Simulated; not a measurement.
# FeO3La, r2SCAN +U with spin-orbit coupling: a self-consistent calculation at fixed positions

Program: an electronic-structure code (development build), plane waves with its own PAW datasets. The cell is strained, with displaced atoms. It was generated, and needn't be a real material.

## Input

Lengths are in Å, energies in eV and positions fractional. Keys for the starting density, mixing and convergence are left out.

```yaml
crystal:
  lattice:
    - [3.861848, 0.009303, -0.012614]
    - [0.009303, 3.909669, 0.048315]
    - [-0.012614, 0.048315, 3.786323]
  atoms:
    - { symbol: Fe, position: [0.512044, 0.51179, 0.491878], spin: 4, spin_axis: [-0.00333, 0.01276, 0.99991] }
    - { symbol: O, position: [0.506779, 0.50506, 0.045521] }
    - { symbol: O, position: [0.006507, 0.539161, 0.469359] }
    - { symbol: O, position: [0.523906, 0.021904, 0.531671] }
    - { symbol: La, position: [0.01094, 0.025832, 0.005301] }
kpoints:
  mp_grid: { grid: [5, 5, 5], shift: [0.0, 0.0, 0.5] }
magnetization:
  noncollinear: true
  spin_orbit: true
scf:
  occupations: { method: gaussian, width: 0.0392 }
hamiltonian:
  pseudopotentials: { kind: paw_fr }
  xc: r2scan
  hubbard:
    projectors: all-electron-ortho-atomic
    sites: [{ species: Fe, l: d, u_eff: 5.18 }]
basis:
  ecutwfc: 500
```

## Result

- Free energy: -12443.7960 eV per cell, -2488.7592 eV per atom (its zero depends on the PAW datasets)
- Energy extrapolated to zero smearing: -12443.7960 eV per cell
- Valence electrons: 45
- k-points at the start of the run: 125
- Spin: spinor wavefunctions
- Total spin moment of the cell: about (0.0, 0.1, 5.0) μB

Electrons near each atom are the smooth valence density's integral over a sphere (radii in Å: Fe 1.40, O 0.95, La 1.40). The spheres may overlap, only waves up to 11 Å⁻¹ are summed, and the values aren't ionic charges. The spin moments are the program's own, under a smooth weight round each atom that overlaps its neighbours', so an atom can show some of a neighbour's spin and they needn't add up to the total.

| Atom | Electrons | Spin moment (x, y, z), μB |
|---|---|---|
| Fe 1 | 16.89 | -0.01, 0.05, 4.19 |
| O 2 | 5.90 | 0.00, 0.01, 0.78 |
| O 3 | 5.82 | 0.00, 0.01, 0.57 |
| O 4 | 5.81 | 0.00, 0.01, 0.54 |
| La 5 | 8.10 | 0.00, 0.00, 0.00 |

Eigenvalues of the Hubbard occupation matrices (spin and orbital together):

- Fe 1 3d: 0.08 0.10 0.10 0.22 0.26 0.99 0.99 1.00 1.00 1.00

Long-wave Fourier components of the smooth valence density, as the integral over the cell of the density times exp(-iG·r), in electrons:

| h k l | d, Å | Re | Im |
|---|---|---|---|
| 0 1 0 | 3.909 | -12.0 | 0.72 |
| 1 0 0 | 3.862 | -12.0 | 1.34 |
| 0 0 1 | 3.785 | -12.0 | -2.24 |
| 0 1 1 | 2.754 | 10.1 | 1.65 |
| 1 1 0 | 2.754 | 9.84 | -0.23 |
| 1 -1 0 | 2.740 | 9.73 | -0.57 |
| 1 0 -1 | 2.712 | 9.70 | -1.28 |
| 1 0 1 | 2.694 | 9.48 | -1.32 |
| 0 1 -1 | 2.686 | 9.09 | -4.87 |
| 1 -1 -1 | 2.244 | 3.40 | 2.44 |
| 1 1 1 | 2.241 | 2.90 | -2.92 |
| 1 1 -1 | 2.213 | 3.10 | 0.24 |
| 1 -1 1 | 2.196 | 2.86 | -0.74 |
| 0 2 0 | 1.954 | 17.7 | -4.01 |

This state isn't known to be the ground state.
